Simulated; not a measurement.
# Sm2Zn4, PBE: a self-consistent calculation at fixed positions

Program: an electronic-structure code (development build), plane waves with its own PAW datasets. The cell is disordered. It was generated, and needn't be a real material.

## Input

Lengths are in Å, energies in eV and positions fractional. Keys for the starting density, mixing and convergence are left out.

```yaml
crystal:
  lattice:
    - [5.513404, -0.003452, -0.002438]
    - [-0.441671, 4.524212, -0.26271]
    - [-0.767435, 0.171298, 5.426953]
  atoms:
    - { symbol: Sm, position: [0.105395, 0.628011, 0.962214] }
    - { symbol: Sm, position: [0.493546, 0.645908, 0.491739] }
    - { symbol: Zn, position: [0.741159, 0.16892, 0.747187] }
    - { symbol: Zn, position: [0.518658, 0.090249, 0.107821] }
    - { symbol: Zn, position: [0.245763, 0.127794, 0.680839] }
    - { symbol: Zn, position: [0.965113, 0.435398, 0.435713] }
kpoints:
  mp_grid: { grid: [4, 4, 4], shift: [0.5, 0.5, 0.0] }
magnetization:
  spin_polarized: false
scf:
  occupations: { method: fermi_dirac }
  lower_state_search: "off"
hamiltonian:
  pseudopotentials: { kind: paw }
  xc: pbe
basis:
  ecutwfc: 420
```

## Result

- Free energy: -29755.8020 eV per cell, -4959.3003 eV per atom (its zero depends on the PAW datasets)
- Energy extrapolated to zero smearing: -29755.0107 eV per cell
- Valence electrons: 80
- k-points at the start of the run: 32
- Spin: not polarised

Electrons near each atom are the smooth valence density's integral over a sphere (radii in Å: Sm 1.40, Zn 1.40). The spheres may overlap, only waves up to 11 Å⁻¹ are summed, and the values aren't ionic charges.

| Atom | Electrons |
|---|---|
| Sm 1 | 13.74 |
| Sm 2 | 13.78 |
| Zn 3 | 11.39 |
| Zn 4 | 11.23 |
| Zn 5 | 11.42 |
| Zn 6 | 11.37 |

Long-wave Fourier components of the smooth valence density, as its integral over the cell times exp(-iG·r), in electrons:

| h k l | d, Å | Re | Im |
|---|---|---|---|
| 1 0 0 | 5.431 | -3.19 | -4.89 |
| 0 0 1 | 5.427 | -6.52 | 11.7 |
| 0 1 0 | 4.530 | -4.15 | -7.68 |
| 1 0 -1 | 4.145 | 0.94 | -7.99 |
| 1 -1 0 | 3.664 | -23.3 | 2.37 |
| 1 0 1 | 3.592 | 4.33 | 1.48 |
| 0 1 -1 | 3.524 | 2.21 | -5.82 |
| 0 1 1 | 3.433 | 18.3 | 8.73 |
| 1 1 0 | 3.319 | -7.80 | 0.90 |
| 1 -1 -1 | 3.148 | -15.1 | -14.4 |
| 1 1 -1 | 2.976 | -2.79 | 17.8 |
| 1 -1 1 | 2.937 | -13.3 | -6.23 |
| 2 0 0 | 2.716 | 8.77 | -6.77 |
| 0 0 2 | 2.714 | 8.84 | -3.99 |

This state isn't known to be the ground state.
